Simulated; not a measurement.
# Cu4PMg, LDA: a self-consistent calculation at fixed positions

Program: an electronic-structure code (development build), plane waves with its own PAW datasets. The cell is a known structure type with other elements put in, then strained and with its atoms displaced. It was generated, and needn't be a real material.

## Input

Lengths are in Å, energies in eV and positions fractional. Keys for the starting density, mixing and convergence are left out.

```yaml
crystal:
  lattice:
    - [-0.030756, 3.391555, 3.420077]
    - [3.348408, 0.016934, 3.372386]
    - [3.420657, 3.416112, -0.055314]
  atoms:
    - { symbol: Cu, position: [0.641415, 0.619571, 0.618738] }
    - { symbol: Cu, position: [0.114035, 0.628915, 0.628107] }
    - { symbol: Cu, position: [0.628288, 0.605274, 0.142482] }
    - { symbol: Cu, position: [0.607023, 0.111842, 0.638922] }
    - { symbol: P, position: [0.985852, 0.008492, 0.00565] }
    - { symbol: Mg, position: [0.23775, 0.247832, 0.261336] }
kpoints:
  mp_grid: { grid: [5, 5, 5], shift: [0.5, 0.0, 0.0] }
magnetization:
  spin_polarized: false
scf:
  occupations: { method: fermi_dirac }
  lower_state_search: "off"
hamiltonian:
  pseudopotentials: { kind: paw }
  xc: lda
basis:
  ecutwfc: 420
```

## Result

- Free energy: -28850.2995 eV per cell, -4808.3833 eV per atom (its zero depends on the PAW datasets)
- Energy extrapolated to zero smearing: -28850.2683 eV per cell
- Valence electrons: 91
- k-points at the start of the run: 63
- Spin: not polarised

Electrons near each atom are the smooth valence density's integral over a sphere (radii in Å: Cu 1.40, P 1.39, Mg 1.40). The spheres may overlap, only waves up to 11 Å⁻¹ are summed, and the values aren't ionic charges.

| Atom | Electrons |
|---|---|
| Cu 1 | 18.93 |
| Cu 2 | 18.90 |
| Cu 3 | 18.88 |
| Cu 4 | 18.93 |
| P 5 | 4.25 |
| Mg 6 | 9.04 |

Long-wave Fourier components of the smooth valence density, as its integral over the cell times exp(-iG·r), in electrons:

| h k l | d, Å | Re | Im |
|---|---|---|---|
| 0 0 1 | 3.992 | -21.2 | 14.4 |
| 1 0 0 | 3.953 | -18.5 | 16.0 |
| 1 1 1 | 3.906 | -18.4 | -16.6 |
| 0 1 0 | 3.880 | -20.5 | 14.1 |
| 1 1 0 | 3.423 | -8.37 | -0.79 |
| 0 1 1 | 3.399 | -4.93 | 0.30 |
| 1 0 1 | 3.395 | -4.59 | -0.04 |
| 1 0 -1 | 2.449 | 7.04 | -0.52 |
| 1 1 2 | 2.417 | 7.40 | 1.37 |
| 0 1 -1 | 2.413 | 7.84 | -4.81 |
| 2 1 1 | 2.408 | 7.10 | 3.67 |
| 1 -1 0 | 2.388 | 7.00 | -4.70 |
| 1 2 1 | 2.376 | 7.34 | -0.81 |
| 1 1 -1 | 2.082 | 22.9 | -16.3 |

This state isn't known to be the ground state.
